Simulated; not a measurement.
# O6Ba2MoCo, PBE: a self-consistent calculation at fixed positions

Program: an electronic-structure code (development build), plane waves with its own PAW datasets. The cell matches entry 4031513 of the Crystallography Open Database, at 1.002 times its volume per atom.

## Input

Lengths are in Å, energies in eV and positions fractional. Keys for the starting density, mixing and convergence are left out.

```yaml
crystal:
  lattice:
    - [0.0, 4.045851, 4.045851]
    - [4.045851, 0.0, 4.045851]
    - [4.045851, 4.045851, 0.0]
  atoms:
    - { symbol: O, position: [0.7386, 0.2614, 0.2614] }
    - { symbol: O, position: [0.2614, 0.7386, 0.2614] }
    - { symbol: O, position: [0.2614, 0.7386, 0.7386] }
    - { symbol: O, position: [0.7386, 0.2614, 0.7386] }
    - { symbol: O, position: [0.2614, 0.2614, 0.7386] }
    - { symbol: O, position: [0.7386, 0.7386, 0.2614] }
    - { symbol: Ba, position: [0.25, 0.25, 0.25] }
    - { symbol: Ba, position: [0.75, 0.75, 0.75] }
    - { symbol: Mo, position: [0.5, 0.5, 0.5] }
    - { symbol: Co, position: [0.0, 0.0, 0.0] }
kpoints:
  mp_grid: { grid: [4, 4, 4], shift: [0.0, 0.0, 0.0] }
magnetization:
  spin_polarized: false
scf:
  occupations: { method: fermi_dirac }
  lower_state_search: "off"
hamiltonian:
  pseudopotentials: { kind: paw }
  xc: pbe
basis:
  ecutwfc: 420
```

## Result

- Free energy: -25392.4648 eV per cell, -2539.2465 eV per atom (its zero depends on the PAW datasets)
- Energy extrapolated to zero smearing: -25392.3951 eV per cell
- Valence electrons: 87
- k-points at the start of the run: 8
- Spin: not polarised

Electrons near each atom are the smooth valence density's integral over a sphere (radii in Å: O 0.95, Ba 1.40, Mo 1.40, Co 1.39). The spheres may overlap, only waves up to 11 Å⁻¹ are summed, and the values aren't ionic charges.

| Atom | Electrons |
|---|---|
| O 1 | 5.70 |
| O 2 | 5.70 |
| O 3 | 5.70 |
| O 4 | 5.70 |
| O 5 | 5.70 |
| O 6 | 5.70 |
| Ba 7 | 7.43 |
| Ba 8 | 7.43 |
| Mo 9 | 13.72 |
| Co 10 | 16.51 |

Long-wave Fourier components of the smooth valence density, as its integral over the cell times exp(-iG·r), in electrons:

| h k l | d, Å | Re | Im |
|---|---|---|---|
| 0 0 1 | 4.672 | 1.95 | 0.00 |
| 0 1 0 | 4.672 | 1.95 | 0.00 |
| 1 0 0 | 4.672 | 1.95 | 0.00 |
| 1 1 1 | 4.672 | 1.95 | 0.00 |
| 0 1 1 | 4.046 | 23.4 | 0.00 |
| 1 0 1 | 4.046 | 23.4 | 0.00 |
| 1 1 0 | 4.046 | 23.4 | 0.00 |
| 1 2 1 | 2.861 | 17.0 | 0.00 |
| 2 1 1 | 2.861 | 17.0 | 0.00 |
| 0 1 -1 | 2.861 | 17.0 | 0.00 |
| 1 0 -1 | 2.861 | 17.0 | 0.00 |
| 1 1 2 | 2.861 | 17.0 | 0.00 |
| 1 -1 0 | 2.861 | 17.0 | 0.00 |
| 0 1 2 | 2.440 | 5.78 | 0.00 |

This state isn't known to be the ground state.
